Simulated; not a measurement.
# VSb2Cl6, PBE +U: a self-consistent calculation at fixed positions

Program: an electronic-structure code (development build), plane waves with its own PAW datasets. The cell is a known structure type with other elements put in, at an estimated volume. It was generated, and needn't be a real material.

## Input

Lengths are in Å, energies in eV and positions fractional. Keys for the starting density, mixing and convergence are left out.

```yaml
crystal:
  lattice:
    - [0.0, 4.88555255, 4.88555255]
    - [4.88555255, 0.0, 4.88555255]
    - [4.88555255, 4.88555255, 0.0]
  atoms:
    - { symbol: V, position: [0.0, 0.0, 0.0], spin: 2.0 }
    - { symbol: Sb, position: [0.25, 0.25, 0.25] }
    - { symbol: Sb, position: [0.75, 0.75, 0.75] }
    - { symbol: Cl, position: [0.76, 0.24, 0.24] }
    - { symbol: Cl, position: [0.24, 0.76, 0.24] }
    - { symbol: Cl, position: [0.24, 0.76, 0.76] }
    - { symbol: Cl, position: [0.76, 0.24, 0.76] }
    - { symbol: Cl, position: [0.24, 0.24, 0.76] }
    - { symbol: Cl, position: [0.76, 0.76, 0.24] }
kpoints:
  mp_grid: { grid: [3, 3, 3], shift: [0.0, 0.0, 0.0] }
magnetization:
  spin_polarized: true
  magnetic_field: 295.41
scf:
  occupations: { method: gaussian, width: 0.0264 }
hamiltonian:
  pseudopotentials: { kind: paw }
  xc: pbe
  hubbard:
    projectors: all-electron-ortho-atomic
    sites: [{ species: V, l: d, u_eff: 6.34 }]
basis:
  ecutwfc: 420
```

## Result

- Free energy: -22358.8139 eV per cell, -2484.3127 eV per atom (its zero depends on the PAW datasets)
- Energy extrapolated to zero smearing: -22358.8120 eV per cell
- Valence electrons: 85
- k-points at the start of the run: 4
- Spin: collinear
- Total spin moment of the cell: about 5.0 μB

Electrons near each atom are the smooth valence density's integral over a sphere (radii in Å: V 1.40, Sb 1.40, Cl 1.28). The spheres may overlap, only waves up to 11 Å⁻¹ are summed, and the values aren't ionic charges. The spin moments are the program's own, from other spheres that don't overlap.

| Atom | Electrons | Spin moment, μB |
|---|---|---|
| V 1 | 12.39 | 2.29 |
| Sb 2 | 12.52 | 0.79 |
| Sb 3 | 12.52 | 0.79 |
| Cl 4 | 6.19 | -0.02 |
| Cl 5 | 6.19 | -0.02 |
| Cl 6 | 6.19 | -0.02 |
| Cl 7 | 6.19 | -0.02 |
| Cl 8 | 6.19 | -0.02 |
| Cl 9 | 6.19 | -0.02 |

Eigenvalues of the Hubbard occupation matrices (spin up; spin down):

- V 1 3d: 0.19 0.19 0.94 0.94 0.94; 0.03 0.03 0.03 0.15 0.15

Long-wave Fourier components of the smooth valence density, as its integral over the cell times exp(-iG·r), in electrons:

| h k l | d, Å | Re | Im |
|---|---|---|---|
| 0 1 0 | 5.641 | 13.3 | 0.00 |
| 1 0 0 | 5.641 | 13.3 | 0.00 |
| 1 1 1 | 5.641 | 13.3 | 0.00 |
| 0 0 1 | 5.641 | 13.3 | 0.00 |
| 0 1 1 | 4.886 | -1.56 | 0.00 |
| 1 0 1 | 4.886 | -1.56 | 0.00 |
| 1 1 0 | 4.886 | -1.56 | 0.00 |
| 1 -1 0 | 3.455 | 20.2 | 0.00 |
| 1 2 1 | 3.455 | 20.2 | 0.00 |
| 2 1 1 | 3.455 | 20.2 | 0.00 |
| 0 1 -1 | 3.455 | 20.2 | 0.00 |
| 1 0 -1 | 3.455 | 20.2 | 0.00 |
| 1 1 2 | 3.455 | 20.2 | 0.00 |
| 0 2 1 | 2.946 | 7.80 | 0.00 |

This state isn't known to be the ground state.
